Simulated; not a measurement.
# Rh2Si2Gd2, a composed functional: a self-consistent calculation at fixed positions

Program: an electronic-structure code (development build), plane waves with its own PAW datasets. The cell is a known structure type with other elements put in, at an estimated volume. It was generated, and needn't be a real material.

## Input

Lengths are in Å, energies in eV and positions fractional. Keys for the starting density, mixing and convergence are left out.

```yaml
crystal:
  lattice:
    - [4.163754, 0.0, 0.0]
    - [0.0, 4.163754, 0.0]
    - [0.0, 0.0, 6.571408]
  atoms:
    - { symbol: Rh, position: [0.75, 0.25, 0.0], spin: 1.0 }
    - { symbol: Rh, position: [0.25, 0.75, 0.0], spin: 1.0 }
    - { symbol: Si, position: [0.25, 0.25, 0.175], spin: 0.0 }
    - { symbol: Si, position: [0.75, 0.75, 0.825], spin: 0.0 }
    - { symbol: Gd, position: [0.25, 0.25, 0.679], spin: 7.0 }
    - { symbol: Gd, position: [0.75, 0.75, 0.321], spin: 7.0 }
kpoints:
  mp_grid: { grid: [4, 4, 3], shift: [0, 0, 0] }
magnetization:
  spin_polarized: true
scf:
  occupations: { method: fermi_dirac }
hamiltonian:
  pseudopotentials: { kind: paw }
  xc: { exchange: pbe, correlation: pbe, exx: { coeff: 0.441 } }
basis:
  ecutwfc: 420
```

## Result

- Free energy: -32759.5653 eV per cell, -5459.9276 eV per atom (its zero depends on the PAW datasets)
- Energy extrapolated to zero smearing: -32759.5590 eV per cell
- Valence electrons: 78
- k-points at the start of the run: 12
- Spin: collinear
- Total spin moment of the cell: about 16.6 μB

Electrons near each atom are the smooth valence density's integral over a sphere (radii in Å: Rh 1.40, Si 1.40, Gd 1.40). The spheres may overlap, only waves up to 11 Å⁻¹ are summed, and the values aren't ionic charges. The spin moments are the program's own, from other spheres that don't overlap.

| Atom | Electrons | Spin moment, μB |
|---|---|---|
| Rh 1 | 16.80 | 0.44 |
| Rh 2 | 16.80 | 0.44 |
| Si 3 | 3.84 | -0.01 |
| Si 4 | 3.84 | -0.01 |
| Gd 5 | 15.68 | 7.27 |
| Gd 6 | 15.68 | 7.27 |

Long-wave Fourier components of the smooth valence density, as the integral over the cell of the density times exp(-iG·r), in electrons:

| h k l | d, Å | Re | Im |
|---|---|---|---|
| 0 0 1 | 6.571 | 20.1 | 0.00 |
| 0 1 1 | 3.517 | 18.3 | 0.00 |
| 0 1 -1 | 3.517 | -18.3 | 0.00 |
| 1 0 1 | 3.517 | 18.3 | 0.00 |
| 1 0 -1 | 3.517 | -18.3 | 0.00 |
| 0 0 2 | 3.286 | 7.23 | 0.00 |
| 1 1 0 | 2.944 | -1.17 | 0.00 |
| 1 -1 0 | 2.944 | 1.17 | 0.00 |
| 1 1 1 | 2.687 | 26.9 | 0.00 |
| 1 1 -1 | 2.687 | 26.9 | 0.00 |
| 1 -1 1 | 2.687 | -26.9 | 0.00 |
| 1 -1 -1 | 2.687 | -26.9 | 0.00 |
| 0 1 2 | 2.579 | -14.8 | 0.00 |
| 0 1 -2 | 2.579 | 14.8 | 0.00 |

This state isn't known to be the ground state.
